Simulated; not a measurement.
# S4Tl3Ta, PBE: a self-consistent calculation at fixed positions

Program: an electronic-structure code (development build), plane waves with its own PAW datasets. The cell is a known structure type with other elements put in, at an estimated volume, with no exact symmetry. It was generated, and needn't be a real material.

## Input

Lengths are in Å, energies in eV and positions fractional. Keys for the starting density, mixing and convergence are left out.

```yaml
crystal:
  lattice:
    - [-3.87810071, 3.93495273, 3.95110158]
    - [3.85882131, -3.83510003, 3.83196848]
    - [3.85369166, 3.81069097, -3.85124789]
  atoms:
    - { symbol: S, position: [0.400109, 0.362348, 0.328263] }
    - { symbol: S, position: [0.569168, 0.97906, 0.944342] }
    - { symbol: S, position: [0.102277, 0.090019, 0.735136] }
    - { symbol: S, position: [0.999496, 0.622956, 0.943205] }
    - { symbol: Tl, position: [0.998868, 0.512659, 0.51215] }
    - { symbol: Tl, position: [0.49698, 0.980801, 0.490276] }
    - { symbol: Tl, position: [0.558683, 0.573118, 0.026877] }
    - { symbol: Ta, position: [0.922475, 0.918537, 0.944122] }
kpoints:
  mp_grid: { grid: [3, 4, 4], shift: [0.0, 0.5, 0.5] }
magnetization:
  spin_polarized: false
scf:
  occupations: { method: fermi_dirac }
  lower_state_search: "off"
hamiltonian:
  pseudopotentials: { kind: paw }
  xc: pbe
basis:
  ecutwfc: 420
```

## Result

- Free energy: -47874.4441 eV per cell, -5984.3055 eV per atom (its zero depends on the PAW datasets)
- Energy extrapolated to zero smearing: -47874.4309 eV per cell
- Valence electrons: 76
- k-points at the start of the run: 24
- Spin: not polarised

Electrons near each atom are the smooth valence density's integral over a sphere (radii in Å: S 1.32, Tl 1.40, Ta 1.40). The spheres may overlap, only waves up to 11 Å⁻¹ are summed, and the values aren't ionic charges.

| Atom | Electrons |
|---|---|
| S 1 | 5.04 |
| S 2 | 5.20 |
| S 3 | 5.18 |
| S 4 | 5.45 |
| Tl 5 | 11.17 |
| Tl 6 | 11.15 |
| Tl 7 | 11.18 |
| Ta 8 | 11.05 |

Long-wave Fourier components of the smooth valence density, as the integral over the cell of the density times exp(-iG·r), in electrons:

| h k l | d, Å | Re | Im |
|---|---|---|---|
| 1 0 0 | 5.561 | -0.46 | 4.74 |
| 1 0 -1 | 5.491 | 2.08 | -1.77 |
| 1 -1 0 | 5.481 | 1.76 | -1.41 |
| 0 1 0 | 5.464 | 1.71 | 9.37 |
| 0 0 1 | 5.447 | 5.18 | 5.62 |
| 0 1 -1 | 5.420 | 4.52 | 2.38 |
| 1 1 -1 | 3.890 | 19.1 | 3.36 |
| 1 -1 1 | 3.872 | 25.9 | 0.07 |
| 1 -1 -1 | 3.856 | 25.7 | 0.44 |
| 2 0 -1 | 3.206 | -4.93 | -5.43 |
| 2 -1 0 | 3.198 | -1.90 | -3.87 |
| 1 1 0 | 3.188 | -9.50 | 3.06 |
| 2 -1 -1 | 3.181 | -2.50 | -4.09 |
| 1 0 1 | 3.180 | -0.79 | 16.8 |

This state isn't known to be the ground state.
